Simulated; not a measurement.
# LiGa2Pd, a composed functional: a self-consistent calculation at fixed positions

Program: an electronic-structure code (development build), plane waves with its own PAW datasets. The cell is strained, with displaced atoms. It was generated, and needn't be a real material.

## Input

Lengths are in Å, energies in eV and positions fractional. Keys for the starting density, mixing and convergence are left out.

```yaml
crystal:
  lattice:
    - [-0.0045, 3.021997, 3.098982]
    - [3.025122, 0.005157, 3.089325]
    - [3.100026, 3.087244, -0.069747]
  atoms:
    - { symbol: Li, position: [0.00433, 0.988441, 0.004663] }
    - { symbol: Ga, position: [0.257519, 0.239764, 0.248555] }
    - { symbol: Ga, position: [0.736716, 0.746336, 0.757236] }
    - { symbol: Pd, position: [0.501323, 0.498271, 0.485] }
kpoints:
  mp_grid: { grid: [5, 5, 5], shift: [0.5, 0.5, 0.0] }
magnetization:
  spin_polarized: false
scf:
  occupations: { method: cold, width: 0.0151 }
  lower_state_search: "off"
hamiltonian:
  pseudopotentials: { kind: paw }
  xc: { exchange: { b88: 0.89, slater: 0.11 }, correlation: lda }
basis:
  ecutwfc: 420
```

## Result

- Free energy: -14857.0327 eV per cell, -3714.2582 eV per atom (its zero depends on the PAW datasets)
- Energy extrapolated to zero smearing: -14857.0327 eV per cell
- Valence electrons: 47
- k-points at the start of the run: 63
- Spin: not polarised

Electrons near each atom are the smooth valence density's integral over a sphere (radii in Å: Li 1.40, Ga 1.40, Pd 1.40). The spheres may overlap, only waves up to 11 Å⁻¹ are summed, and the values aren't ionic charges.

| Atom | Electrons |
|---|---|
| Li 1 | 2.92 |
| Ga 2 | 12.11 |
| Ga 3 | 12.10 |
| Pd 4 | 17.47 |

Long-wave Fourier components of the smooth valence density, as its integral over the cell times exp(-iG·r), in electrons:

| h k l | d, Å | Re | Im |
|---|---|---|---|
| 0 0 1 | 3.639 | -10.7 | -1.34 |
| 1 0 0 | 3.537 | -12.4 | 0.03 |
| 1 1 1 | 3.532 | -10.7 | -1.23 |
| 0 1 0 | 3.523 | -10.7 | 0.03 |
| 1 1 0 | 3.128 | -4.58 | -1.03 |
| 0 1 1 | 3.063 | -4.71 | 0.86 |
| 1 0 1 | 3.051 | -4.70 | 0.91 |
| 1 0 -1 | 2.217 | 24.9 | -0.33 |
| 0 1 -1 | 2.205 | 24.9 | 0.38 |
| 1 1 2 | 2.187 | 24.6 | 1.95 |
| 2 1 1 | 2.164 | 24.4 | 1.62 |
| 1 2 1 | 2.161 | 24.3 | 2.30 |
| 1 -1 0 | 2.138 | 24.1 | -0.68 |
| 1 1 -1 | 1.906 | -6.29 | 0.65 |

This state isn't known to be the ground state.
